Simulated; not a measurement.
# NaF2HBZrRh3, a composed functional: a self-consistent calculation at fixed positions

Program: an electronic-structure code (development build), plane waves with its own PAW datasets. The cell is a stack of two films. It was generated, and needn't be a real material.

## Input

Lengths are in Å, energies in eV and positions fractional. Keys for the starting density, mixing and convergence are left out.

```yaml
crystal:
  lattice:
    - [3.738615, 0.012713, -0.001562]
    - [-0.015514, -4.565147, -0.008926]
    - [-0.003, 0.014044, 7.179853]
  atoms:
    - { symbol: Na, position: [0.20398, 0.404962, 0.203709] }
    - { symbol: F, position: [0.703551, 0.690729, 0.267909] }
    - { symbol: F, position: [0.700496, 0.111149, 0.138401] }
    - { symbol: H, position: [0.696302, 0.907829, 0.2016] }
    - { symbol: B, position: [0.859466, 0.281846, 0.609509] }
    - { symbol: Zr, position: [0.365314, 0.781614, 0.86865] }
    - { symbol: Rh, position: [0.873761, 0.283472, 0.866265] }
    - { symbol: Rh, position: [0.872208, 0.783769, 0.608376] }
    - { symbol: Rh, position: [0.371168, 0.277381, 0.608153] }
kpoints:
  mp_grid: { grid: [5, 4, 3], shift: [0.0, 0.5, 0.0] }
magnetization:
  spin_polarized: false
scf:
  occupations: { method: fermi_dirac }
  lower_state_search: "off"
hamiltonian:
  pseudopotentials: { kind: paw }
  xc: { exchange: { b88: 0.2, rpbe: 0.8 }, correlation: lyp }
basis:
  ecutwfc: 420
```

## Result

- Free energy: -26704.7577 eV per cell, -2967.1953 eV per atom (its zero depends on the PAW datasets)
- Energy extrapolated to zero smearing: -26704.7217 eV per cell
- Valence electrons: 90
- k-points at the start of the run: 30
- Spin: not polarised

Electrons near each atom are the smooth valence density's integral over a sphere (radii in Å: Na 1.40, F 0.96, H 0.66, B 1.15, Zr 1.40, Rh 1.40). The spheres may overlap, only waves up to 11 Å⁻¹ are summed, and the values aren't ionic charges.

| Atom | Electrons |
|---|---|
| Na 1 | 8.43 |
| F 2 | 6.80 |
| F 3 | 6.86 |
| H 4 | 1.17 |
| B 5 | 3.94 |
| Zr 6 | 10.03 |
| Rh 7 | 16.68 |
| Rh 8 | 16.29 |
| Rh 9 | 16.85 |

Long-wave Fourier components of the smooth valence density, as its integral over the cell times exp(-iG·r), in electrons:

| h k l | d, Å | Re | Im |
|---|---|---|---|
| 0 0 1 | 7.180 | -2.74 | 20.0 |
| 0 1 0 | 4.565 | -4.42 | -9.50 |
| 0 1 -1 | 3.859 | -3.40 | -9.22 |
| 0 1 1 | 3.845 | 4.71 | -2.86 |
| 1 0 0 | 3.739 | 3.49 | 9.86 |
| 0 0 2 | 3.590 | -9.94 | -15.0 |
| 1 0 -1 | 3.317 | 0.83 | -2.38 |
| 1 0 1 | 3.315 | 1.91 | 7.27 |
| 1 -1 0 | 2.902 | 5.66 | 6.90 |
| 1 1 0 | 2.883 | -9.76 | 8.86 |
| 0 1 -2 | 2.827 | 8.48 | 1.74 |
| 0 1 2 | 2.817 | 2.42 | -4.01 |
| 1 -1 1 | 2.692 | -14.6 | 13.1 |
| 1 -1 -1 | 2.689 | -31.4 | 20.0 |

This state isn't known to be the ground state.
